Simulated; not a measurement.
# Sn4As4Ca2, r2SCAN: a self-consistent calculation at fixed positions

Program: an electronic-structure code (development build), plane waves with its own PAW datasets. The cell is a known structure type with other elements put in, then strained and with its atoms displaced. It was generated, and needn't be a real material.

## Input

Lengths are in Å, energies in eV and positions fractional. Keys for the starting density, mixing and convergence are left out.

```yaml
crystal:
  lattice:
    - [4.074797, 0.01611, -0.003733]
    - [-2.023447, 3.503511, -0.004756]
    - [-0.015952, -0.032676, 17.116083]
  atoms:
    - { symbol: Sn, position: [0.371839, 0.667062, 0.164733] }
    - { symbol: Sn, position: [0.659841, 0.284477, 0.68854] }
    - { symbol: Sn, position: [0.329038, 0.629864, 0.331869] }
    - { symbol: Sn, position: [0.666107, 0.382557, 0.832805] }
    - { symbol: As, position: [0.374109, 0.691197, 0.607298] }
    - { symbol: As, position: [0.698087, 0.349626, 0.106969] }
    - { symbol: As, position: [0.324095, 0.636897, 0.900355] }
    - { symbol: As, position: [0.730591, 0.34341, 0.397918] }
    - { symbol: Ca, position: [0.927188, 0.945316, 0.993694] }
    - { symbol: Ca, position: [0.078561, 0.008703, 0.49254] }
kpoints:
  mp_grid: { grid: [5, 5, 1], shift: [0.5, 0.0, 0.5] }
magnetization:
  spin_polarized: false
scf:
  occupations: { method: fermi_dirac }
  lower_state_search: "off"
hamiltonian:
  pseudopotentials: { kind: paw }
  xc: r2scan
basis:
  ecutwfc: 500
```

## Result

- Free energy: -47256.6143 eV per cell, -4725.6614 eV per atom (its zero depends on the PAW datasets)
- Energy extrapolated to zero smearing: -47256.4672 eV per cell
- Valence electrons: 136
- k-points at the start of the run: 13
- Spin: not polarised

Electrons near each atom are the smooth valence density's integral over a sphere (radii in Å: Sn 1.40, As 1.40, Ca 1.40). The spheres may overlap, only waves up to 11 Å⁻¹ are summed, and the values aren't ionic charges.

| Atom | Electrons |
|---|---|
| Sn 1 | 12.43 |
| Sn 2 | 12.37 |
| Sn 3 | 12.40 |
| Sn 4 | 12.51 |
| As 5 | 14.18 |
| As 6 | 14.39 |
| As 7 | 14.43 |
| As 8 | 14.42 |
| Ca 9 | 8.57 |
| Ca 10 | 8.52 |

Long-wave Fourier components of the smooth valence density, as its integral over the cell times exp(-iG·r), in electrons:

| h k l | d, Å | Re | Im |
|---|---|---|---|
| 0 0 1 | 17.116 | 2.05 | 0.65 |
| 0 0 2 | 8.558 | 4.29 | 2.83 |
| 0 0 3 | 5.705 | -0.28 | -4.90 |
| 0 0 4 | 4.279 | -42.9 | 6.64 |
| 1 0 0 | 3.537 | -27.0 | 4.58 |
| 1 -1 0 | 3.512 | -25.7 | 4.26 |
| 0 1 0 | 3.511 | -31.4 | 1.86 |
| 1 0 -1 | 3.466 | 1.95 | 8.82 |
| 1 0 1 | 3.461 | -4.20 | 0.86 |
| 0 1 -1 | 3.442 | -8.70 | -0.02 |
| 1 -1 1 | 3.441 | 10.4 | 1.47 |
| 1 -1 -1 | 3.441 | -2.47 | -0.08 |
| 0 1 1 | 3.437 | -1.44 | 5.22 |
| 0 0 5 | 3.423 | -4.58 | 5.24 |

This state isn't known to be the ground state.
